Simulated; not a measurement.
# Os2LuB2, PBE: a self-consistent calculation at fixed positions

Program: an electronic-structure code (development build), plane waves with its own PAW datasets. The cell is a known structure type with other elements put in, then strained and with its atoms displaced. It was generated, and needn't be a real material.

## Input

Lengths are in Å, energies in eV and positions fractional. Keys for the starting density, mixing and convergence are left out.

```yaml
crystal:
  lattice:
    - [0.089118, 3.961697, -0.025906]
    - [3.828568, 0.089118, -0.024628]
    - [1.987459, 2.055507, -4.4957]
  atoms:
    - { symbol: Os, position: [0.736138, 0.234317, 0.514168] }
    - { symbol: Os, position: [0.253998, 0.756859, 0.501712] }
    - { symbol: Lu, position: [0.993747, 0.99906, 0.007648] }
    - { symbol: B, position: [0.376301, 0.386214, 0.244162] }
    - { symbol: B, position: [0.633531, 0.628145, 0.758875] }
kpoints:
  mp_grid: { grid: [5, 5, 4], shift: [0.0, 0.5, 0.0] }
magnetization:
  spin_polarized: false
scf:
  occupations: { method: fermi_dirac }
  lower_state_search: "off"
hamiltonian:
  pseudopotentials: { kind: paw }
  xc: pbe
basis:
  ecutwfc: 420
```

## Result

- Free energy: -37814.7666 eV per cell, -7562.9533 eV per atom (its zero depends on the PAW datasets)
- Energy extrapolated to zero smearing: -37814.7237 eV per cell
- Valence electrons: 63
- k-points at the start of the run: 51
- Spin: not polarised

Electrons near each atom are the smooth valence density's integral over a sphere (radii in Å: Os 1.40, Lu 1.40, B 1.15). The spheres may overlap, only waves up to 11 Å⁻¹ are summed, and the values aren't ionic charges.

| Atom | Electrons |
|---|---|
| Os 1 | 15.18 |
| Os 2 | 15.17 |
| Lu 3 | 23.00 |
| B 4 | 2.89 |
| B 5 | 2.96 |

Long-wave Fourier components of the smooth valence density, as its integral over the cell times exp(-iG·r), in electrons:

| h k l | d, Å | Re | Im |
|---|---|---|---|
| 0 0 1 | 4.470 | -3.67 | 0.23 |
| 1 0 1 | 3.637 | 16.7 | -0.07 |
| 1 0 0 | 3.602 | 15.3 | 0.79 |
| 0 1 1 | 3.533 | 15.6 | -0.64 |
| 0 1 0 | 3.501 | 17.7 | 0.26 |
| 1 1 1 | 2.816 | 2.11 | -0.43 |
| 1 -1 0 | 2.690 | 2.24 | 0.52 |
| 1 1 2 | 2.402 | 28.7 | -1.31 |
| 1 0 2 | 2.396 | 16.1 | -0.92 |
| 1 0 -1 | 2.366 | 17.0 | 1.35 |
| 0 1 2 | 2.365 | 15.5 | -1.39 |
| 1 1 0 | 2.363 | 27.8 | 1.45 |
| 0 1 -1 | 2.337 | 14.0 | 0.63 |
| 1 -1 1 | 2.305 | 27.3 | -0.81 |

This state isn't known to be the ground state.
